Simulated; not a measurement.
# Rb2Cd2Br6, PBE0: a self-consistent calculation at fixed positions

Program: an electronic-structure code (development build), plane waves with its own PAW datasets. The cell is a known structure type with other elements put in, then strained and with its atoms displaced. It was generated, and needn't be a real material.

## Input

Lengths are in Å, energies in eV and positions fractional. Keys for the starting density, mixing and convergence are left out.

```yaml
crystal:
  lattice:
    - [3.927225, 6.77165, -0.061564]
    - [-3.900986, 6.756501, -0.076344]
    - [0.012894, -0.069461, 6.741596]
  atoms:
    - { symbol: Rb, position: [0.294506, 0.35355, 0.62131] }
    - { symbol: Rb, position: [0.711698, 0.649735, 0.127176] }
    - { symbol: Cd, position: [0.002413, 0.999527, 0.38627] }
    - { symbol: Cd, position: [0.015746, 0.993711, 0.85332] }
    - { symbol: Br, position: [0.367571, 0.801755, 0.671898] }
    - { symbol: Br, position: [0.209282, 0.142413, 0.15091] }
    - { symbol: Br, position: [0.810179, 0.350061, 0.624868] }
    - { symbol: Br, position: [0.645598, 0.185707, 0.130447] }
    - { symbol: Br, position: [0.825993, 0.839732, 0.606653] }
    - { symbol: Br, position: [0.111414, 0.708138, 0.130334] }
kpoints:
  mp_grid: { grid: [2, 2, 2], shift: [0, 0, 0] }
magnetization:
  spin_polarized: false
scf:
  occupations: { method: fermi_dirac, width: 0.0177 }
hamiltonian:
  pseudopotentials: { kind: paw }
  xc: pbe0
basis:
  ecutwfc: 420
```

## Result

The hybrid ran on the mesh above. Its free energy and density were then corrected to a 3×3×3 mesh, by adding the change that a PBE run showed between the two meshes.

- Free energy: -39776.5442 eV per cell, -3977.6544 eV per atom (its zero depends on the PAW datasets)
- Valence electrons: 100
- k-points at the start of the run: 8
- Spin: not polarised

Electrons near each atom are the smooth valence density's integral over a sphere (radii in Å: Rb 1.40, Cd 1.40, Br 1.40). The spheres may overlap, only waves up to 11 Å⁻¹ are summed, and the values aren't ionic charges.

| Atom | Electrons |
|---|---|
| Rb 1 | 7.42 |
| Rb 2 | 7.43 |
| Cd 3 | 18.52 |
| Cd 4 | 18.50 |
| Br 5 | 6.07 |
| Br 6 | 6.06 |
| Br 7 | 6.06 |
| Br 8 | 6.06 |
| Br 9 | 6.09 |
| Br 10 | 6.14 |

Long-wave Fourier components of the smooth valence density, as its integral over the cell times exp(-iG·r), in electrons:

| h k l | d, Å | Re | Im |
|---|---|---|---|
| 1 0 0 | 6.787 | 35.7 | -0.39 |
| 0 1 0 | 6.764 | 33.6 | 2.26 |
| 1 1 0 | 6.763 | 32.1 | -0.28 |
| 0 0 1 | 6.740 | -2.93 | 1.89 |
| 1 1 -1 | 4.824 | -3.52 | -6.23 |
| 0 1 -1 | 4.807 | -0.33 | 2.34 |
| 1 0 -1 | 4.799 | -6.19 | 0.11 |
| 1 0 1 | 4.766 | 0.84 | 0.81 |
| 0 1 1 | 4.742 | -1.30 | 2.95 |
| 1 1 1 | 4.726 | -1.11 | 2.21 |
| 1 -1 0 | 3.914 | 33.3 | -6.70 |
| 2 1 0 | 3.914 | 32.0 | 0.88 |
| 1 2 0 | 3.900 | 33.2 | 0.41 |
| 2 1 -1 | 3.408 | -2.34 | -5.13 |

This state isn't known to be the ground state.
